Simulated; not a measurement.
# O6Cr2, r2SCAN: a self-consistent calculation at fixed positions

Program: an electronic-structure code (development build), plane waves with its own PAW datasets. The cell is strained, with displaced atoms. It was generated, and needn't be a real material.

## Input

Lengths are in Å, energies in eV and positions fractional. Keys for the starting density, mixing and convergence are left out.

```yaml
crystal:
  lattice:
    - [2.46550337, 4.3534173, -0.05877413]
    - [2.40192483, -4.31783501, 0.04819845]
    - [0.01268242, 0.07179427, -5.81450301]
  atoms:
    - { symbol: O, position: [0.16386483, 0.47582024, 0.75676797], spin: 0.0 }
    - { symbol: O, position: [0.48712695, 0.14285018, 0.24562547], spin: 0.0 }
    - { symbol: Cr, position: [0.91242653, 0.11100923, 0.7425294], spin: 3.0 }
    - { symbol: Cr, position: [0.10342522, 0.88672371, 0.25976341], spin: 3.0 }
    - { symbol: O, position: [0.87463765, 0.88357123, 0.99283094], spin: 0.0 }
    - { symbol: O, position: [0.88227659, 0.89461329, 0.5101906], spin: 0.0 }
    - { symbol: O, position: [0.67107864, 0.20861593, 0.75331663], spin: 0.0 }
    - { symbol: O, position: [0.22189034, 0.67101333, 0.25000169], spin: 0.0 }
kpoints:
  mp_grid: { grid: [4, 4, 3], shift: [0.5, 0.0, 0.5] }
magnetization:
  spin_polarized: true
scf:
  occupations: { method: fermi_dirac }
hamiltonian:
  pseudopotentials: { kind: paw }
  xc: r2scan
basis:
  ecutwfc: 500
```

## Result

- Free energy: -10170.3815 eV per cell, -1271.2977 eV per atom (its zero depends on the PAW datasets)
- Energy extrapolated to zero smearing: -10170.3805 eV per cell
- Valence electrons: 64
- k-points at the start of the run: 24
- Spin: collinear, with every site's spin moment under 0.01 μB

Electrons near each atom are the smooth valence density's integral over a sphere (radii in Å: O 0.95, Cr 1.40). The spheres may overlap, only waves up to 11 Å⁻¹ are summed, and the values aren't ionic charges.

| Atom | Electrons |
|---|---|
| O 1 | 5.70 |
| O 2 | 5.57 |
| Cr 3 | 17.08 |
| Cr 4 | 16.15 |
| O 5 | 5.63 |
| O 6 | 5.80 |
| O 7 | 5.78 |
| O 8 | 5.87 |

Long-wave Fourier components of the smooth valence density, as the integral over the cell of the density times exp(-iG·r), in electrons:

| h k l | d, Å | Re | Im |
|---|---|---|---|
| 0 0 1 | 5.813 | -0.73 | 0.72 |
| 1 -1 0 | 4.334 | 1.37 | 1.32 |
| 1 0 0 | 4.271 | 21.3 | 0.98 |
| 0 1 0 | 4.218 | 21.4 | 1.46 |
| 1 -1 1 | 3.517 | -25.6 | 2.44 |
| 1 0 1 | 3.468 | -17.8 | 5.34 |
| 1 -1 -1 | 3.434 | 24.3 | -2.21 |
| 0 1 -1 | 3.428 | -19.3 | 3.69 |
| 1 0 -1 | 3.416 | 15.5 | -4.90 |
| 0 1 1 | 3.400 | 17.0 | -3.80 |
| 0 0 2 | 2.907 | -26.3 | 0.40 |
| 2 -1 0 | 2.501 | 6.98 | 13.6 |
| 1 -2 0 | 2.469 | 3.88 | -12.4 |
| 1 -1 2 | 2.442 | 15.5 | -0.28 |

This state isn't known to be the ground state.
